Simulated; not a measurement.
# V3, r2SCAN: a self-consistent calculation at fixed positions

Program: an electronic-structure code (development build), plane waves with its own PAW datasets. The system is an isolated atom, molecule or cluster in a periodic box.

## Input

Lengths are in Å, energies in eV and positions fractional. Keys for the starting density, mixing and convergence are left out.

```yaml
crystal:
  lattice:
    - [13.854741, 0.0, 0.0]
    - [0.0, 13.854741, 0.0]
    - [0.0, 0.0, 13.854741]
  atoms:
    - { symbol: V, position: [0.5, 0.5, 0.5] }
    - { symbol: V, position: [0.5, 0.5, 0.330485777] }
    - { symbol: V, position: [0.5, 0.5, 0.669514223] }
kpoints:
  mp_grid: { grid: [1, 1, 1], shift: [0.0, 0.0, 0.0] }
magnetization:
  spin_polarized: false
scf:
  occupations: { method: fermi_dirac }
  lower_state_search: "off"
hamiltonian:
  pseudopotentials: { kind: paw }
  xc: r2scan
basis:
  ecutwfc: 500
```

## Result

- Free energy: -8734.6260 eV per cell, -2911.5420 eV per atom (its zero depends on the PAW datasets)
- Energy extrapolated to zero smearing: -8734.2873 eV per cell
- Valence electrons: 39
- k-points at the start of the run: 1
- Spin: not polarised

Electrons near each atom are the smooth valence density's integral over a sphere (radii in Å: V 1.40). The spheres may overlap, only waves up to 11 Å⁻¹ are summed, and the values aren't ionic charges.

| Atom | Electrons |
|---|---|
| V 1 | 11.90 |
| V 2 | 11.70 |
| V 3 | 11.70 |

Long-wave Fourier components of the smooth valence density, as its integral over the cell times exp(-iG·r), in electrons:

| h k l | d, Å | Re | Im |
|---|---|---|---|
| 0 0 1 | 13.855 | -25.0 | 0.00 |
| 0 1 0 | 13.855 | -37.9 | 0.00 |
| 1 0 0 | 13.855 | -37.9 | 0.00 |
| 0 1 1 | 9.797 | 24.4 | 0.00 |
| 0 1 -1 | 9.797 | 24.4 | 0.00 |
| 1 0 1 | 9.797 | 24.4 | 0.00 |
| 1 0 -1 | 9.797 | 24.4 | 0.00 |
| 1 1 0 | 9.797 | 36.9 | 0.00 |
| 1 -1 0 | 9.797 | 36.9 | 0.00 |
| 1 1 1 | 7.999 | -23.7 | 0.00 |
| 1 1 -1 | 7.999 | -23.7 | 0.00 |
| 1 -1 1 | 7.999 | -23.7 | 0.00 |
| 1 -1 -1 | 7.999 | -23.7 | 0.00 |
| 0 0 2 | 6.927 | -0.35 | 0.00 |

This state isn't known to be the ground state.
